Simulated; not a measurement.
# YbTl5Ir, r2SCAN: a self-consistent calculation at fixed positions

Program: an electronic-structure code (development build), plane waves with its own PAW datasets. The cell is a known structure type with other elements put in, at an estimated volume. It was generated, and needn't be a real material.

## Input

Lengths are in Å, energies in eV and positions fractional. Keys for the starting density, mixing and convergence are left out.

```yaml
crystal:
  lattice:
    - [4.754678, 0.0, 0.0]
    - [0.0, 4.754678, 0.0]
    - [0.0, 0.0, 7.752033]
  atoms:
    - { symbol: Yb, position: [0.0, 0.0, 0.0] }
    - { symbol: Tl, position: [0.5, 0.5, 0.0] }
    - { symbol: Tl, position: [0.5, 0.0, 0.30469] }
    - { symbol: Tl, position: [0.0, 0.5, 0.30469] }
    - { symbol: Tl, position: [0.5, 0.0, 0.69531] }
    - { symbol: Tl, position: [0.0, 0.5, 0.69531] }
    - { symbol: Ir, position: [0.0, 0.0, 0.5] }
kpoints:
  mp_grid: { grid: [4, 4, 3], shift: [0.0, 0.0, 0.0] }
magnetization:
  spin_polarized: false
scf:
  occupations: { method: fermi_dirac }
  lower_state_search: standard
hamiltonian:
  pseudopotentials: { kind: paw }
  xc: r2scan
basis:
  ecutwfc: 500
```

## Result

- Free energy: -83048.1275 eV per cell, -11864.0182 eV per atom (its zero depends on the PAW datasets)
- Energy extrapolated to zero smearing: -83048.0573 eV per cell
- Valence electrons: 106
- k-points at the start of the run: 12
- Spin: not polarised

Electrons near each atom are the smooth valence density's integral over a sphere (radii in Å: Yb 1.40, Tl 1.40, Ir 1.40). The spheres may overlap, only waves up to 11 Å⁻¹ are summed, and the values aren't ionic charges.

| Atom | Electrons |
|---|---|
| Yb 1 | 21.99 |
| Tl 2 | 11.34 |
| Tl 3 | 11.38 |
| Tl 4 | 11.38 |
| Tl 5 | 11.38 |
| Tl 6 | 11.38 |
| Ir 7 | 15.98 |

Long-wave Fourier components of the smooth valence density, as its integral over the cell times exp(-iG·r), in electrons:

| h k l | d, Å | Re | Im |
|---|---|---|---|
| 0 0 1 | 7.752 | 2.63 | 0.00 |
| 0 1 0 | 4.755 | 23.9 | 0.00 |
| 1 0 0 | 4.755 | 23.9 | 0.00 |
| 0 1 1 | 4.053 | -2.71 | 0.00 |
| 0 1 -1 | 4.053 | -2.71 | 0.00 |
| 1 0 1 | 4.053 | -2.71 | 0.00 |
| 1 0 -1 | 4.053 | -2.71 | 0.00 |
| 0 0 2 | 3.876 | 12.8 | 0.00 |
| 1 1 0 | 3.362 | 5.22 | 0.00 |
| 1 -1 0 | 3.362 | 5.22 | 0.00 |
| 1 1 1 | 3.084 | 23.1 | 0.00 |
| 1 1 -1 | 3.084 | 23.1 | 0.00 |
| 1 -1 1 | 3.084 | 23.1 | 0.00 |
| 1 -1 -1 | 3.084 | 23.1 | 0.00 |

This state isn't known to be the ground state.
